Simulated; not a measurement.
# As4K4Pt2, r2SCAN: a self-consistent calculation at fixed positions

Program: an electronic-structure code (development build), plane waves with its own PAW datasets. The cell is a known structure type with other elements put in, at an estimated volume. It was generated, and needn't be a real material.

## Input

Lengths are in Å, energies in eV and positions fractional. Keys for the starting density, mixing and convergence are left out.

```yaml
crystal:
  lattice:
    - [6.430047, 0.0, 0.0]
    - [3.215023, -7.031062, 0.0]
    - [0.0, 0.0, -5.969674]
  atoms:
    - { symbol: As, position: [0.2822, 0.7764, 0.75] }
    - { symbol: As, position: [0.7178, 0.2236, 0.25] }
    - { symbol: As, position: [0.0586, 0.2236, 0.25] }
    - { symbol: As, position: [0.9414, 0.7764, 0.75] }
    - { symbol: K, position: [0.4194, 0.1612, 0.75] }
    - { symbol: K, position: [0.5806, 0.8388, 0.25] }
    - { symbol: Pt, position: [0.0, 0.0, 0.0] }
    - { symbol: Pt, position: [0.0, 0.0, 0.5] }
    - { symbol: K, position: [0.7118, 0.5764, 0.75] }
    - { symbol: K, position: [0.2882, 0.4236, 0.25] }
kpoints:
  mp_grid: { grid: [3, 3, 3], shift: [0.0, 0.5, 0.5] }
magnetization:
  spin_polarized: false
scf:
  occupations: { method: fermi_dirac, width: 0.1336 }
  lower_state_search: "off"
hamiltonian:
  pseudopotentials: { kind: paw }
  xc: r2scan
basis:
  ecutwfc: 500
```

## Result

- Free energy: -50702.8116 eV per cell, -5070.2812 eV per atom (its zero depends on the PAW datasets)
- Energy extrapolated to zero smearing: -50702.7986 eV per cell
- Valence electrons: 132
- k-points at the start of the run: 8
- Spin: not polarised

Electrons near each atom are the smooth valence density's integral over a sphere (radii in Å: As 1.40, K 1.40, Pt 1.40). The spheres may overlap, only waves up to 11 Å⁻¹ are summed, and the values aren't ionic charges.

| Atom | Electrons |
|---|---|
| As 1 | 14.60 |
| As 2 | 14.60 |
| As 3 | 14.60 |
| As 4 | 14.60 |
| K 5 | 7.82 |
| K 6 | 7.82 |
| Pt 7 | 17.25 |
| Pt 8 | 17.25 |
| K 9 | 8.07 |
| K 10 | 8.07 |

Long-wave Fourier components of the smooth valence density, as its integral over the cell times exp(-iG·r), in electrons:

| h k l | d, Å | Re | Im |
|---|---|---|---|
| 0 1 0 | 7.031 | 36.4 | 0.00 |
| 1 0 0 | 5.848 | 34.6 | 0.00 |
| 1 1 0 | 5.848 | 34.6 | 0.00 |
| 0 1 1 | 4.551 | -43.9 | 0.00 |
| 0 1 -1 | 4.551 | 43.9 | 0.00 |
| 1 0 1 | 4.177 | 8.52 | 0.00 |
| 1 0 -1 | 4.177 | -8.52 | 0.00 |
| 1 1 1 | 4.177 | -8.52 | 0.00 |
| 1 1 -1 | 4.177 | 8.52 | 0.00 |
| 1 2 0 | 3.788 | 21.9 | 0.00 |
| 1 -1 0 | 3.788 | 21.9 | 0.00 |
| 0 2 0 | 3.515 | -15.6 | 0.00 |
| 2 1 0 | 3.215 | 20.9 | 0.00 |
| 1 2 1 | 3.198 | -35.6 | 0.00 |

This state isn't known to be the ground state.
